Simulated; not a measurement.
# Cd4P6Cl2, PBE: a self-consistent calculation at fixed positions

Program: an electronic-structure code (development build), plane waves with its own PAW datasets. The cell is strained, with displaced atoms. It was generated, and needn't be a real material.

## Input

Lengths are in Å, energies in eV and positions fractional. Keys for the starting density, mixing and convergence are left out.

```yaml
crystal:
  lattice:
    - [4.000487, 4.522472, 0.030729]
    - [3.98894, -4.512229, -0.023278]
    - [1.41217, -0.042786, -7.318781]
  atoms:
    - { symbol: Cd, position: [0.150616, 0.847508, 0.999232] }
    - { symbol: Cd, position: [0.842947, 0.152801, 0.503092] }
    - { symbol: Cd, position: [0.641332, 0.356301, 0.916936] }
    - { symbol: Cd, position: [0.348922, 0.632639, 0.421814] }
    - { symbol: P, position: [0.168154, 0.066908, 0.67944] }
    - { symbol: P, position: [0.068388, 0.152883, 0.186015] }
    - { symbol: P, position: [0.036097, 0.44405, 0.959966] }
    - { symbol: P, position: [0.448236, 0.041506, 0.454259] }
    - { symbol: P, position: [0.412456, 0.319464, 0.241602] }
    - { symbol: P, position: [0.312922, 0.413416, 0.737744] }
    - { symbol: Cl, position: [0.601773, 0.907098, 0.006217] }
    - { symbol: Cl, position: [0.901478, 0.597935, 0.508017] }
kpoints:
  mp_grid: { grid: [3, 3, 3], shift: [0.5, 0.5, 0.0] }
magnetization:
  spin_polarized: false
scf:
  occupations: { method: fermi_dirac }
  lower_state_search: "off"
hamiltonian:
  pseudopotentials: { kind: paw }
  xc: pbe
basis:
  ecutwfc: 420
```

## Result

- Free energy: -39714.8649 eV per cell, -3309.5721 eV per atom (its zero depends on the PAW datasets)
- Energy extrapolated to zero smearing: -39714.8647 eV per cell
- Valence electrons: 124
- k-points at the start of the run: 14
- Spin: not polarised

Electrons near each atom are the smooth valence density's integral over a sphere (radii in Å: Cd 1.40, P 1.39, Cl 1.28). The spheres may overlap, only waves up to 11 Å⁻¹ are summed, and the values aren't ionic charges.

| Atom | Electrons |
|---|---|
| Cd 1 | 18.81 |
| Cd 2 | 18.80 |
| Cd 3 | 18.81 |
| Cd 4 | 18.83 |
| P 5 | 4.64 |
| P 6 | 4.60 |
| P 7 | 4.69 |
| P 8 | 4.75 |
| P 9 | 4.70 |
| P 10 | 4.68 |
| Cl 11 | 6.19 |
| Cl 12 | 6.20 |

Long-wave Fourier components of the smooth valence density, as its integral over the cell times exp(-iG·r), in electrons:

| h k l | d, Å | Re | Im |
|---|---|---|---|
| 0 0 1 | 7.320 | -0.48 | 0.80 |
| 1 0 0 | 5.938 | -0.58 | -5.82 |
| 0 1 0 | 5.910 | -1.53 | -6.57 |
| 0 1 1 | 4.977 | 13.5 | 1.96 |
| 1 0 1 | 4.949 | -12.8 | -1.11 |
| 1 -1 0 | 4.517 | -16.7 | -0.40 |
| 1 0 -1 | 4.334 | 8.13 | -4.73 |
| 0 1 -1 | 4.294 | -6.42 | 5.99 |
| 1 1 0 | 3.923 | 47.2 | 2.40 |
| 1 -1 -1 | 3.865 | -13.3 | -42.4 |
| 1 -1 1 | 3.824 | 14.1 | -43.2 |
| 1 1 1 | 3.766 | 0.72 | -0.85 |
| 0 0 2 | 3.660 | 50.9 | 22.5 |
| 0 1 2 | 3.344 | 6.40 | -9.31 |

This state isn't known to be the ground state.
